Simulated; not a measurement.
# NiTe, PBE +U: a self-consistent calculation at fixed positions

Program: an electronic-structure code (development build), plane waves with its own PAW datasets. The cell is a known structure type with other elements put in, at an estimated volume. It was generated, and needn't be a real material.

## Input

Lengths are in Å, energies in eV and positions fractional. Keys for the starting density, mixing and convergence are left out.

```yaml
crystal:
  lattice:
    - [0.0, 2.83144097, 2.83144097]
    - [2.83144097, 0.0, 2.83144097]
    - [2.83144097, 2.83144097, 0.0]
  atoms:
    - { symbol: Ni, position: [0.0, 0.0, 0.0], spin: 1.03 }
    - { symbol: Te, position: [0.5, 0.5, 0.5] }
kpoints:
  mp_grid: { grid: [6, 6, 6], shift: [0.0, 0.0, 0.0] }
magnetization:
  spin_polarized: true
scf:
  occupations: { method: gaussian, width: 0.0386 }
hamiltonian:
  pseudopotentials: { kind: paw }
  xc: pbe
  hubbard:
    projectors: all-electron-ortho-atomic
    sites: [{ species: Ni, l: d, u_eff: 6.99 }]
basis:
  ecutwfc: 420
```

## Result

- Free energy: -12817.5046 eV per cell, -6408.7523 eV per atom (its zero depends on the PAW datasets)
- Valence electrons: 34
- Spin: collinear
- Total spin moment of the cell: about 0.9 μB

Electrons near each atom are the smooth valence density's integral over a sphere (radii in Å: Ni 1.38, Te 1.40). The spheres may overlap, only waves up to 11 Å⁻¹ are summed, and the values aren't ionic charges. The spin moments are the program's own, from other spheres that don't overlap.

| Atom | Electrons | Spin moment, μB |
|---|---|---|
| Ni 1 | 17.14 | 0.99 |
| Te 2 | 14.05 | -0.07 |

Eigenvalues of the Hubbard occupation matrices (spin up; spin down):

- Ni 1 3d: 0.95 0.98 0.99 0.99 0.99; 0.07 0.88 0.99 0.99 0.99

Long-wave Fourier components of the smooth valence density, as the integral over the cell of the density times exp(-iG·r), in electrons:

| h k l | d, Å | Re | Im |
|---|---|---|---|
| 0 1 0 | 3.269 | 4.08 | 0.00 |
| 1 0 0 | 3.269 | 4.08 | 0.00 |
| 0 0 1 | 3.269 | 4.08 | 0.00 |
| 1 1 1 | 3.269 | 4.08 | 0.00 |
| 0 1 1 | 2.831 | 22.0 | 0.00 |
| 1 0 1 | 2.831 | 22.0 | 0.00 |
| 1 1 0 | 2.831 | 22.1 | 0.00 |
| 0 1 -1 | 2.002 | 16.6 | 0.00 |
| 1 0 -1 | 2.002 | 16.6 | 0.00 |
| 1 1 2 | 2.002 | 16.5 | 0.00 |
| 1 2 1 | 2.002 | 16.6 | 0.00 |
| 1 -1 0 | 2.002 | 16.5 | 0.00 |
| 2 1 1 | 2.002 | 16.6 | 0.00 |
| 0 2 1 | 1.707 | 4.27 | 0.00 |

This state isn't known to be the ground state.
